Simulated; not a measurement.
# Te4Cr2O9, a composed functional: a self-consistent calculation at fixed positions

Program: an electronic-structure code (development build), plane waves with its own PAW datasets. The cell is a crystal's, with a point defect. It was generated, and needn't be a real material.

## Input

Lengths are in Å, energies in eV and positions fractional. Keys for the starting density, mixing and convergence are left out.

```yaml
crystal:
  lattice:
    - [-0.022502, 6.023349, 0.030648]
    - [5.772441, -3.034167, 0.018961]
    - [2.937549, -0.051677, -7.694601]
  atoms:
    - { symbol: Te, position: [0.596018, 0.248246, 0.753741] }
    - { symbol: Te, position: [0.399687, 0.756714, 0.72039] }
    - { symbol: Te, position: [0.375172, 0.736626, 0.201556] }
    - { symbol: Te, position: [0.659512, 0.251953, 0.272348] }
    - { symbol: Cr, position: [0.046311, 0.013665, 0.98332] }
    - { symbol: Cr, position: [0.028778, 0.029605, 0.503028] }
    - { symbol: O, position: [0.698159, 0.674895, 0.168032] }
    - { symbol: O, position: [0.015991, 0.639062, 0.655014] }
    - { symbol: O, position: [0.329475, 0.376517, 0.881697] }
    - { symbol: O, position: [0.219942, 0.777511, 0.962398] }
    - { symbol: O, position: [0.463655, 0.176975, 0.556008] }
    - { symbol: O, position: [0.773927, 0.19432, 0.027102] }
    - { symbol: O, position: [0.563672, 0.810651, 0.428025] }
    - { symbol: O, position: [0.851802, 0.031429, 0.731081] }
    - { symbol: O, position: [0.228636, 0.031038, 0.237875] }
kpoints:
  mp_grid: { grid: [4, 4, 3], shift: [0.5, 0.0, 0.0] }
magnetization:
  spin_polarized: false
scf:
  occupations: { method: fermi_dirac, width: 0.0556 }
  lower_state_search: "off"
hamiltonian:
  pseudopotentials: { kind: paw }
  xc: { exchange: { slater: 0.7, pbe: 0.3 }, correlation: pbe }
total_charge: -1
basis:
  ecutwfc: 420
```

## Result

- Free energy: -38920.2592 eV per cell, -2594.6839 eV per atom (its zero depends on the PAW datasets)
- Energy extrapolated to zero smearing: -38920.1208 eV per cell
- Valence electrons: 147
- k-points at the start of the run: 24
- Spin: not polarised

Electrons near each atom are the smooth valence density's integral over a sphere (radii in Å: Te 1.40, Cr 1.40, O 0.95). The spheres may overlap, only waves up to 11 Å⁻¹ are summed, and the values aren't ionic charges.

| Atom | Electrons |
|---|---|
| Te 1 | 14.08 |
| Te 2 | 13.83 |
| Te 3 | 13.88 |
| Te 4 | 13.73 |
| Cr 5 | 12.87 |
| Cr 6 | 12.66 |
| O 7 | 5.43 |
| O 8 | 5.42 |
| O 9 | 5.47 |
| O 10 | 5.49 |
| O 11 | 5.64 |
| O 12 | 5.39 |
| O 13 | 5.43 |
| O 14 | 5.42 |
| O 15 | 5.39 |

Long-wave Fourier components of the smooth valence density, as its integral over the cell times exp(-iG·r), in electrons:

| h k l | d, Å | Re | Im |
|---|---|---|---|
| 0 0 1 | 7.712 | 4.25 | 5.57 |
| 0 1 1 | 5.399 | 1.03 | 1.29 |
| 0 1 0 | 5.394 | 31.2 | 0.26 |
| 1 -1 0 | 5.267 | -11.2 | -2.44 |
| 1 0 0 | 5.251 | -17.2 | -4.27 |
| 1 -1 -1 | 4.768 | 0.25 | 2.07 |
| 1 0 1 | 4.710 | 8.91 | -2.50 |
| 1 0 -1 | 4.046 | 0.15 | -9.02 |
| 1 -1 1 | 4.024 | -0.38 | 1.61 |
| 0 0 2 | 3.856 | -17.8 | -9.45 |
| 0 1 2 | 3.838 | 32.7 | -1.73 |
| 0 1 -1 | 3.833 | -8.21 | 1.46 |
| 1 -1 -2 | 3.419 | 32.1 | -8.12 |
| 1 0 2 | 3.380 | 37.6 | -7.64 |

This state isn't known to be the ground state.
